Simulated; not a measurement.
# Al6Cl2Fe2Sr4, a composed functional: a self-consistent calculation at fixed positions

Program: an electronic-structure code (development build), plane waves with its own PAW datasets. The cell is a known structure type with other elements put in, at an estimated volume. It was generated, and needn't be a real material.

## Input

Lengths are in Å, energies in eV and positions fractional. Keys for the starting density, mixing and convergence are left out.

```yaml
crystal:
  lattice:
    - [4.111932, 0.0, 0.0]
    - [0.0, 4.111932, 0.0]
    - [0.0, 0.0, 15.850192]
  atoms:
    - { symbol: Al, position: [0.75, 0.25, 0.21771] }
    - { symbol: Al, position: [0.25, 0.75, 0.21771] }
    - { symbol: Al, position: [0.25, 0.75, 0.78229] }
    - { symbol: Al, position: [0.75, 0.25, 0.78229] }
    - { symbol: Cl, position: [0.75, 0.75, 0.4158] }
    - { symbol: Cl, position: [0.25, 0.25, 0.5842] }
    - { symbol: Fe, position: [0.75, 0.75, 0.19566] }
    - { symbol: Fe, position: [0.25, 0.25, 0.80434] }
    - { symbol: Sr, position: [0.25, 0.25, 0.3252] }
    - { symbol: Sr, position: [0.75, 0.75, 0.6748] }
    - { symbol: Al, position: [0.75, 0.75, 0.0707] }
    - { symbol: Al, position: [0.25, 0.25, 0.9293] }
    - { symbol: Sr, position: [0.25, 0.25, 0.091] }
    - { symbol: Sr, position: [0.75, 0.75, 0.909] }
kpoints:
  mp_grid: { grid: [5, 5, 2], shift: [0.5, 0.5, 0.0] }
magnetization:
  spin_polarized: false
scf:
  occupations: { method: fermi_dirac }
  lower_state_search: "off"
hamiltonian:
  pseudopotentials: { kind: paw }
  xc: { exchange: r2scan, correlation: pbe }
basis:
  ecutwfc: 500
```

## Result

- Free energy: -28593.0732 eV per cell, -2042.3624 eV per atom (its zero depends on the PAW datasets)
- Energy extrapolated to zero smearing: -28593.0353 eV per cell
- Valence electrons: 104
- k-points at the start of the run: 12
- Spin: not polarised

Electrons near each atom are the smooth valence density's integral over a sphere (radii in Å: Al 1.40, Cl 1.28, Fe 1.40, Sr 1.40). The spheres may overlap, only waves up to 11 Å⁻¹ are summed, and the values aren't ionic charges.

| Atom | Electrons |
|---|---|
| Al 1 | 3.07 |
| Al 2 | 3.07 |
| Al 3 | 3.07 |
| Al 4 | 3.07 |
| Cl 5 | 6.22 |
| Cl 6 | 6.22 |
| Fe 7 | 16.97 |
| Fe 8 | 16.97 |
| Sr 9 | 8.23 |
| Sr 10 | 8.23 |
| Al 11 | 2.73 |
| Al 12 | 2.73 |
| Sr 13 | 8.45 |
| Sr 14 | 8.45 |

Long-wave Fourier components of the smooth valence density, as its integral over the cell times exp(-iG·r), in electrons:

| h k l | d, Å | Re | Im |
|---|---|---|---|
| 0 0 1 | 15.850 | 13.7 | 0.00 |
| 0 0 2 | 7.925 | -26.0 | 0.00 |
| 0 0 3 | 5.283 | -15.6 | 0.00 |
| 0 1 1 | 3.980 | 13.6 | 0.00 |
| 0 1 -1 | 3.980 | -13.6 | 0.00 |
| 1 0 1 | 3.980 | 13.6 | 0.00 |
| 1 0 -1 | 3.980 | -13.6 | 0.00 |
| 0 0 4 | 3.962 | -8.36 | 0.00 |
| 0 1 2 | 3.650 | 8.52 | 0.00 |
| 0 1 -2 | 3.650 | -8.52 | 0.00 |
| 1 0 2 | 3.650 | 8.52 | 0.00 |
| 1 0 -2 | 3.650 | -8.52 | 0.00 |
| 0 1 3 | 3.245 | -11.9 | 0.00 |
| 0 1 -3 | 3.245 | 11.9 | 0.00 |

This state isn't known to be the ground state.
